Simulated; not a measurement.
# Bi2Ag2Eu2, r2SCAN: a self-consistent calculation at fixed positions

Program: an electronic-structure code (development build), plane waves with its own PAW datasets. The cell is strained, with displaced atoms. It was generated, and needn't be a real material.

## Input

Lengths are in Å, energies in eV and positions fractional. Keys for the starting density, mixing and convergence are left out.

```yaml
crystal:
  lattice:
    - [5.016309, -0.004184, 0.011077]
    - [-2.511778, 4.336357, -0.006217]
    - [0.018486, -0.001307, 8.340406]
  atoms:
    - { symbol: Bi, position: [0.377873, 0.69145, 0.257444] }
    - { symbol: Bi, position: [0.612678, 0.323896, 0.773167] }
    - { symbol: Ag, position: [0.31934, 0.674922, 0.743057] }
    - { symbol: Ag, position: [0.660111, 0.363597, 0.286757] }
    - { symbol: Eu, position: [0.020386, 0.006223, 0.975854], spin: 7.0 }
    - { symbol: Eu, position: [0.974242, 0.00188, 0.497225], spin: 7.0 }
kpoints:
  mp_grid: { grid: [4, 4, 2], shift: [0.5, 0.0, 0.5] }
magnetization:
  spin_polarized: true
scf:
  occupations: { method: fermi_dirac }
  lower_state_search: "off"
hamiltonian:
  pseudopotentials: { kind: paw }
  xc: r2scan
basis:
  ecutwfc: 500
```

## Result

- Free energy: -57593.9720 eV per cell, -9598.9953 eV per atom (its zero depends on the PAW datasets)
- Energy extrapolated to zero smearing: -57593.9347 eV per cell
- Valence electrons: 102
- k-points at the start of the run: 16
- Spin: collinear
- Total spin moment of the cell: about 14.0 μB

Electrons near each atom are the smooth valence density's integral over a sphere (radii in Å: Bi 1.40, Ag 1.40, Eu 1.40). The spheres may overlap, only waves up to 11 Å⁻¹ are summed, and the values aren't ionic charges. The spin moments are the program's own, from other spheres that don't overlap.

| Atom | Electrons | Spin moment, μB |
|---|---|---|
| Bi 1 | 12.97 | -0.04 |
| Bi 2 | 13.01 | -0.04 |
| Ag 3 | 18.06 | 0.00 |
| Ag 4 | 18.07 | -0.01 |
| Eu 5 | 14.77 | 6.87 |
| Eu 6 | 14.75 | 6.89 |

Long-wave Fourier components of the smooth valence density, as its integral over the cell times exp(-iG·r), in electrons:

| h k l | d, Å | Re | Im |
|---|---|---|---|
| 0 0 1 | 8.340 | -3.72 | 2.38 |
| 1 -1 0 | 4.345 | 3.87 | -2.13 |
| 1 0 0 | 4.339 | -6.23 | -1.02 |
| 0 1 0 | 4.334 | -1.02 | 1.88 |
| 0 0 2 | 4.170 | -25.5 | 13.6 |
| 1 -1 1 | 3.860 | -5.02 | -4.02 |
| 1 0 1 | 3.855 | 13.5 | -1.67 |
| 1 -1 -1 | 3.847 | 7.40 | -0.32 |
| 0 1 -1 | 3.846 | 7.48 | -3.51 |
| 0 1 1 | 3.845 | -3.76 | 3.35 |
| 1 0 -1 | 3.843 | -11.1 | -7.04 |
| 1 -1 2 | 3.015 | 42.9 | 3.38 |
| 1 0 2 | 3.012 | 35.3 | 1.18 |
| 0 1 -2 | 3.006 | 31.7 | -2.52 |

This state isn't known to be the ground state.
